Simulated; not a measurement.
# Ti4O12Ba4, PBE +U: a self-consistent calculation at fixed positions

Program: an electronic-structure code (development build), plane waves with its own PAW datasets. The cell is a crystal's, with a point defect. It was generated, and needn't be a real material.

## Input

Lengths are in Å, energies in eV and positions fractional. Keys for the starting density, mixing and convergence are left out.

```yaml
crystal:
  lattice:
    - [4.04062404, 4.04062404, 0.0]
    - [-4.04062404, 4.04062404, 0.0]
    - [0.0, 0.0, 8.08124808]
  atoms:
    - { symbol: Ti, position: [0.0, 0.0, 0.0], spin: 1.0 }
    - { symbol: Ti, position: [0.0, 0.0, 0.5] }
    - { symbol: Ti, position: [0.5, 0.5, 0.0] }
    - { symbol: Ti, position: [0.5, 0.5, 0.5] }
    - { symbol: O, position: [0.265395576, 0.734604424, 0.0] }
    - { symbol: O, position: [0.25, 0.75, 0.5] }
    - { symbol: O, position: [0.734604424, 0.265395576, 0.0] }
    - { symbol: O, position: [0.75, 0.25, 0.5] }
    - { symbol: O, position: [0.265395576, 0.265395576, 0.0] }
    - { symbol: O, position: [0.25, 0.25, 0.5] }
    - { symbol: O, position: [0.734604424, 0.734604424, 0.0] }
    - { symbol: O, position: [0.75, 0.75, 0.5] }
    - { symbol: O, position: [0.0, 0.0, 0.265395576] }
    - { symbol: O, position: [0.0, 0.0, 0.734604424] }
    - { symbol: O, position: [0.5, 0.5, 0.25] }
    - { symbol: O, position: [0.5, 0.5, 0.75] }
    - { symbol: Ba, position: [0.5, 0.0, 0.25] }
    - { symbol: Ba, position: [0.5, 0.0, 0.75] }
    - { symbol: Ba, position: [0.0, 0.5, 0.25] }
    - { symbol: Ba, position: [0.0, 0.5, 0.75] }
kpoints:
  mp_grid: { grid: [3, 3, 3], shift: [0.5, 0.5, 0.5] }
magnetization:
  spin_polarized: true
scf:
  occupations: { method: fermi_dirac, width: 0.0619 }
hamiltonian:
  pseudopotentials: { kind: paw }
  xc: pbe
  hubbard:
    projectors: all-electron-ortho-atomic
    sites: [{ species: Ti, l: d, u_eff: 4.13 }]
basis:
  ecutwfc: 420
total_charge: -1
```

## Result

- Free energy: -40611.4190 eV per cell, -2030.5709 eV per atom (its zero depends on the PAW datasets)
- Energy extrapolated to zero smearing: -40611.4190 eV per cell
- Valence electrons: 161
- k-points at the start of the run: 14 (the crystal's symmetry wasn't imposed)
- Spin: collinear
- Total spin moment of the cell: about 1.0 μB

Electrons near each atom are the smooth valence density's integral over a sphere (radii in Å: Ti 1.40, O 0.95, Ba 1.40). The spheres may overlap, only waves up to 11 Å⁻¹ are summed, and the values aren't ionic charges. The spin moments are the program's own, from other spheres that don't overlap.

| Atom | Electrons | Spin moment, μB |
|---|---|---|
| Ti 1 | 10.98 | 0.74 |
| Ti 2 | 11.85 | 0.02 |
| Ti 3 | 12.22 | 0.01 |
| Ti 4 | 11.48 | 0.01 |
| O 5 | 5.75 | -0.01 |
| O 6 | 5.73 | 0.00 |
| O 7 | 5.75 | -0.01 |
| O 8 | 5.73 | 0.00 |
| O 9 | 5.75 | -0.01 |
| O 10 | 5.73 | 0.00 |
| O 11 | 5.75 | -0.01 |
| O 12 | 5.73 | 0.00 |
| O 13 | 5.74 | -0.01 |
| O 14 | 5.74 | -0.01 |
| O 15 | 5.73 | 0.00 |
| O 16 | 5.73 | 0.00 |
| Ba 17 | 7.46 | 0.00 |
| Ba 18 | 7.46 | 0.00 |
| Ba 19 | 7.46 | 0.00 |
| Ba 20 | 7.46 | 0.00 |

Long-wave Fourier components of the smooth valence density, as its integral over the cell times exp(-iG·r), in electrons:

| h k l | d, Å | Re | Im |
|---|---|---|---|
| 0 0 1 | 8.081 | -1.06 | 0.00 |
| 0 1 0 | 5.714 | -2.19 | 0.00 |
| 1 0 0 | 5.714 | -2.15 | 0.00 |
| 0 1 1 | 4.666 | -3.16 | 0.00 |
| 0 1 -1 | 4.666 | -3.16 | 0.00 |
| 1 0 1 | 4.666 | -3.13 | 0.00 |
| 1 0 -1 | 4.666 | -3.13 | 0.00 |
| 0 0 2 | 4.041 | 34.3 | 0.00 |
| 1 1 0 | 4.041 | 34.3 | 0.00 |
| 1 -1 0 | 4.041 | 34.3 | 0.00 |
| 1 1 1 | 3.614 | -0.69 | 0.00 |
| 1 1 -1 | 3.614 | -0.69 | 0.00 |
| 1 -1 1 | 3.614 | -0.69 | 0.00 |
| 1 -1 -1 | 3.614 | -0.69 | 0.00 |

This state isn't known to be the ground state.
